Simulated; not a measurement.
# MnAuSb, PBE: a self-consistent calculation at fixed positions

Program: an electronic-structure code (development build), plane waves with its own PAW datasets. The cell is a known structure type with other elements put in, then strained and with its atoms displaced. It was generated, and needn't be a real material.

## Input

Lengths are in Å, energies in eV and positions fractional. Keys for the starting density, mixing and convergence are left out.

```yaml
crystal:
  lattice:
    - [0.029684, 3.22969, 3.235422]
    - [3.236528, 0.007301, 3.257805]
    - [3.233661, 3.249207, 0.010168]
  atoms:
    - { symbol: Mn, position: [0.251162, 0.233058, 0.312149] }
    - { symbol: Au, position: [0.39557, 0.57498, 0.47665] }
    - { symbol: Sb, position: [0.002769, 0.903886, 0.055696] }
kpoints:
  mp_grid: { grid: [5, 5, 5], shift: [0.0, 0.5, 0.0] }
magnetization:
  spin_polarized: false
scf:
  occupations: { method: fermi_dirac }
  lower_state_search: "off"
hamiltonian:
  pseudopotentials: { kind: paw }
  xc: pbe
basis:
  ecutwfc: 420
```

## Result

- Free energy: -23530.5968 eV per cell, -7843.5323 eV per atom (its zero depends on the PAW datasets)
- Energy extrapolated to zero smearing: -23530.4929 eV per cell
- Valence electrons: 49
- k-points at the start of the run: 63
- Spin: not polarised

Electrons near each atom are the smooth valence density's integral over a sphere (radii in Å: Mn 1.40, Au 1.40, Sb 1.40). The spheres may overlap, only waves up to 11 Å⁻¹ are summed, and the values aren't ionic charges.

| Atom | Electrons |
|---|---|
| Mn 1 | 14.47 |
| Au 2 | 17.89 |
| Sb 3 | 13.12 |

Long-wave Fourier components of the smooth valence density, as its integral over the cell times exp(-iG·r), in electrons:

| h k l | d, Å | Re | Im |
|---|---|---|---|
| 1 1 1 | 3.751 | 0.50 | 9.11 |
| 0 1 0 | 3.739 | -2.51 | 0.52 |
| 0 0 1 | 3.735 | -8.30 | -16.3 |
| 1 0 0 | 3.705 | -0.62 | -20.1 |
| 1 1 0 | 3.241 | 9.21 | 6.44 |
| 1 0 1 | 3.236 | 7.37 | 9.88 |
| 0 1 1 | 3.220 | 10.4 | 1.46 |
| 1 2 1 | 2.296 | 21.5 | 2.28 |
| 0 1 -1 | 2.294 | 18.4 | 4.53 |
| 1 1 2 | 2.292 | 21.1 | -2.14 |
| 2 1 1 | 2.286 | 19.6 | 6.21 |
| 1 0 -1 | 2.273 | 21.7 | 9.55 |
| 1 -1 0 | 2.273 | 17.5 | 2.86 |
| 1 2 0 | 1.959 | -5.87 | 14.4 |

This state isn't known to be the ground state.
